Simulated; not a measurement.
# Sc4Au4Ge4, r2SCAN: a self-consistent calculation at fixed positions

Program: an electronic-structure code (development build), plane waves with its own PAW datasets. The cell is a slab in vacuum. It was generated, and needn't be a real material.

## Input

Lengths are in Å, energies in eV and positions fractional. Keys for the starting density, mixing and convergence are left out.

```yaml
crystal:
  lattice:
    - [4.099302, 0.0, 0.0]
    - [-0.048145, -7.319773, 0.0]
    - [0.0, 0.0, 22.90097568]
  atoms:
    - { symbol: Sc, position: [0.593955, 0.0261, 0.47159296] }
    - { symbol: Sc, position: [0.108355, 0.057286, 0.62338208] }
    - { symbol: Sc, position: [0.562234, 0.509321, 0.47635863] }
    - { symbol: Sc, position: [0.060849, 0.573256, 0.62883678] }
    - { symbol: Au, position: [0.071767, 0.267791, 0.41619507] }
    - { symbol: Au, position: [0.564842, 0.279771, 0.5668131] }
    - { symbol: Au, position: [0.609101, 0.73408, 0.37861935] }
    - { symbol: Au, position: [0.041562, 0.813158, 0.52966817] }
    - { symbol: Ge, position: [0.064486, 0.782113, 0.41555231] }
    - { symbol: Ge, position: [0.60182, 0.80351, 0.56633353] }
    - { symbol: Ge, position: [0.615172, 0.246282, 0.37116323] }
    - { symbol: Ge, position: [0.084264, 0.336071, 0.52917798] }
kpoints:
  mp_grid: { grid: [5, 3, 1], shift: [0.0, 0.5, 0.0] }
magnetization:
  spin_polarized: false
scf:
  occupations: { method: fermi_dirac, width: 0.1413 }
  lower_state_search: "off"
hamiltonian:
  pseudopotentials: { kind: paw }
  xc: r2scan
efield:
  axis: 3
  dipole_correction: true
  amplitude: 0.09
basis:
  ecutwfc: 500
```

## Result

- Free energy: -78424.1605 eV per cell, -6535.3467 eV per atom (its zero depends on the PAW datasets)
- Energy extrapolated to zero smearing: -78423.8661 eV per cell
- Valence electrons: 176
- k-points at the start of the run: 8
- Spin: not polarised

Electrons near each atom are the smooth valence density's integral over a sphere (radii in Å: Sc 1.40, Au 1.40, Ge 1.40). The spheres may overlap, only waves up to 11 Å⁻¹ are summed, and the values aren't ionic charges.

| Atom | Electrons |
|---|---|
| Sc 1 | 9.53 |
| Sc 2 | 9.35 |
| Sc 3 | 9.62 |
| Sc 4 | 9.28 |
| Au 5 | 18.27 |
| Au 6 | 18.33 |
| Au 7 | 18.24 |
| Au 8 | 18.61 |
| Ge 9 | 13.68 |
| Ge 10 | 14.09 |
| Ge 11 | 13.33 |
| Ge 12 | 13.72 |

Long-wave Fourier components of the smooth valence density, as its integral over the cell times exp(-iG·r), in electrons:

| h k l | d, Å | Re | Im |
|---|---|---|---|
| 0 0 1 | 22.901 | -150 | -8.39 |
| 0 0 2 | 11.450 | 86.5 | 10.2 |
| 0 0 3 | 7.634 | -16.9 | -2.54 |
| 0 1 0 | 7.320 | 0.60 | -0.39 |
| 0 1 1 | 6.972 | -0.46 | 1.42 |
| 0 1 -1 | 6.972 | -1.20 | -0.38 |
| 0 1 2 | 6.167 | 0.33 | -2.21 |
| 0 1 -2 | 6.167 | 1.99 | 0.79 |
| 0 0 4 | 5.725 | -29.1 | -12.0 |
| 0 1 3 | 5.283 | 0.09 | 2.09 |
| 0 1 -3 | 5.283 | -1.86 | -1.00 |
| 0 0 5 | 4.580 | 40.3 | 26.6 |
| 0 1 4 | 4.510 | -0.57 | -0.62 |
| 0 1 -4 | 4.510 | -0.19 | 1.21 |

This state isn't known to be the ground state.
